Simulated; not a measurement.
# Cr2F10Ca2, PBE: a self-consistent calculation at fixed positions

Program: an electronic-structure code (development build), plane waves with its own PAW datasets. The cell matches entry 1525475 of the Crystallography Open Database, at 1.017 times its volume per atom.

## Input

Lengths are in Å, energies in eV and positions fractional. Keys for the starting density, mixing and convergence are left out.

```yaml
crystal:
  lattice:
    - [4.528446, 3.254647, 0.0]
    - [4.528446, -3.254647, 0.0]
    - [3.303437, 0.0, -6.818305]
  atoms:
    - { symbol: Cr, position: [0.0, 0.0, 0.0] }
    - { symbol: Cr, position: [0.0, 0.0, 0.5] }
    - { symbol: F, position: [0.7497, 0.7957, 0.1174] }
    - { symbol: F, position: [0.2043, 0.2503, 0.3826] }
    - { symbol: F, position: [0.2503, 0.2043, 0.8826] }
    - { symbol: F, position: [0.7957, 0.7497, 0.6174] }
    - { symbol: Ca, position: [0.5426, 0.4574, 0.75] }
    - { symbol: Ca, position: [0.4574, 0.5426, 0.25] }
    - { symbol: F, position: [0.7163, 0.3031, 0.0291] }
    - { symbol: F, position: [0.6969, 0.2837, 0.4709] }
    - { symbol: F, position: [0.2837, 0.6969, 0.9709] }
    - { symbol: F, position: [0.3031, 0.7163, 0.5291] }
    - { symbol: F, position: [0.9279, 0.0721, 0.75] }
    - { symbol: F, position: [0.0721, 0.9279, 0.25] }
kpoints:
  mp_grid: { grid: [4, 4, 3], shift: [0.0, 0.0, 0.0] }
magnetization:
  spin_polarized: false
scf:
  occupations: { method: fermi_dirac }
  lower_state_search: "off"
hamiltonian:
  pseudopotentials: { kind: paw }
  xc: pbe
basis:
  ecutwfc: 420
```

## Result

- Free energy: -18486.4919 eV per cell, -1320.4637 eV per atom (its zero depends on the PAW datasets)
- Energy extrapolated to zero smearing: -18486.1593 eV per cell
- Valence electrons: 118
- k-points at the start of the run: 17
- Spin: not polarised

Electrons near each atom are the smooth valence density's integral over a sphere (radii in Å: Cr 1.40, F 0.96, Ca 1.40). The spheres may overlap, only waves up to 11 Å⁻¹ are summed, and the values aren't ionic charges.

| Atom | Electrons |
|---|---|
| Cr 1 | 14.34 |
| Cr 2 | 14.34 |
| F 3 | 6.73 |
| F 4 | 6.73 |
| F 5 | 6.73 |
| F 6 | 6.73 |
| Ca 7 | 8.50 |
| Ca 8 | 8.50 |
| F 9 | 6.74 |
| F 10 | 6.74 |
| F 11 | 6.74 |
| F 12 | 6.74 |
| F 13 | 6.74 |
| F 14 | 6.74 |

Long-wave Fourier components of the smooth valence density, as its integral over the cell times exp(-iG·r), in electrons:

| h k l | d, Å | Re | Im |
|---|---|---|---|
| 0 1 0 | 5.086 | 16.8 | 0.00 |
| 1 0 0 | 5.086 | 16.8 | 0.00 |
| 1 0 1 | 4.742 | -5.87 | 0.00 |
| 0 1 1 | 4.742 | 5.87 | 0.00 |
| 1 1 0 | 4.075 | 48.2 | 0.00 |
| 1 0 -1 | 3.631 | 2.96 | 0.00 |
| 0 1 -1 | 3.631 | -2.96 | 0.00 |
| 1 1 2 | 3.461 | 21.0 | 0.00 |
| 0 0 2 | 3.409 | 19.9 | 0.00 |
| 1 0 2 | 3.274 | 37.7 | 0.00 |
| 0 1 2 | 3.274 | 37.7 | 0.00 |
| 1 -1 0 | 3.255 | 39.0 | 0.00 |
| 1 -1 1 | 2.937 | -0.75 | 0.00 |
| 1 -1 -1 | 2.937 | 0.75 | 0.00 |

This state isn't known to be the ground state.
